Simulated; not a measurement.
# SeTh, Hartree-Fock: a self-consistent calculation at fixed positions

Program: an electronic-structure code (development build), plane waves with its own PAW datasets. The cell matches entry 1536157 of the Crystallography Open Database, at 0.987 times its volume per atom.

## Input

Lengths are in Å, energies in eV and positions fractional. Keys for the starting density, mixing and convergence are left out.

```yaml
crystal:
  lattice:
    - [0.0, 2.918548, 2.918548]
    - [2.918548, 0.0, 2.918548]
    - [2.918548, 2.918548, 0.0]
  atoms:
    - { symbol: Se, position: [0.5, 0.5, 0.5] }
    - { symbol: Th, position: [0.0, 0.0, 0.0] }
kpoints:
  mp_grid: { grid: [3, 3, 3], shift: [0, 0, 0] }
magnetization:
  spin_polarized: false
scf:
  occupations: { method: cold, width: 0.0153 }
hamiltonian:
  pseudopotentials: { kind: paw }
  xc: hf
basis:
  ecutwfc: 420
```

## Result

The hybrid ran on the mesh above. Its free energy and density were then corrected to a 5×5×5 mesh, by adding the change that a PBE run showed between the two meshes.

- Free energy: -18508.8773 eV per cell, -9254.4387 eV per atom (its zero depends on the PAW datasets)
- Valence electrons: 28
- k-points at the start of the run: 4
- Spin: not polarised

Electrons near each atom are the smooth valence density's integral over a sphere (radii in Å: Se 1.40, Th 1.40). The spheres may overlap, only waves up to 11 Å⁻¹ are summed, and the values aren't ionic charges.

| Atom | Electrons |
|---|---|
| Se 1 | 15.51 |
| Th 2 | 8.45 |

Long-wave Fourier components of the smooth valence density, as its integral over the cell times exp(-iG·r), in electrons:

| h k l | d, Å | Re | Im |
|---|---|---|---|
| 0 0 1 | 3.370 | -7.14 | 0.00 |
| 0 1 0 | 3.370 | -7.14 | 0.00 |
| 1 0 0 | 3.370 | -7.14 | 0.00 |
| 1 1 1 | 3.370 | -7.14 | 0.00 |
| 0 1 1 | 2.918 | 14.1 | 0.00 |
| 1 0 1 | 2.918 | 14.1 | 0.00 |
| 1 1 0 | 2.918 | 14.1 | 0.00 |
| 1 2 1 | 2.064 | 9.19 | 0.00 |
| 2 1 1 | 2.064 | 9.19 | 0.00 |
| 0 1 -1 | 2.064 | 9.19 | 0.00 |
| 1 0 -1 | 2.064 | 9.19 | 0.00 |
| 1 1 2 | 2.064 | 9.19 | 0.00 |
| 1 -1 0 | 2.064 | 9.19 | 0.00 |
| 0 1 2 | 1.760 | -6.35 | 0.00 |

A later search on this cell and these settings reached a lower state, so the state above isn't the ground state.
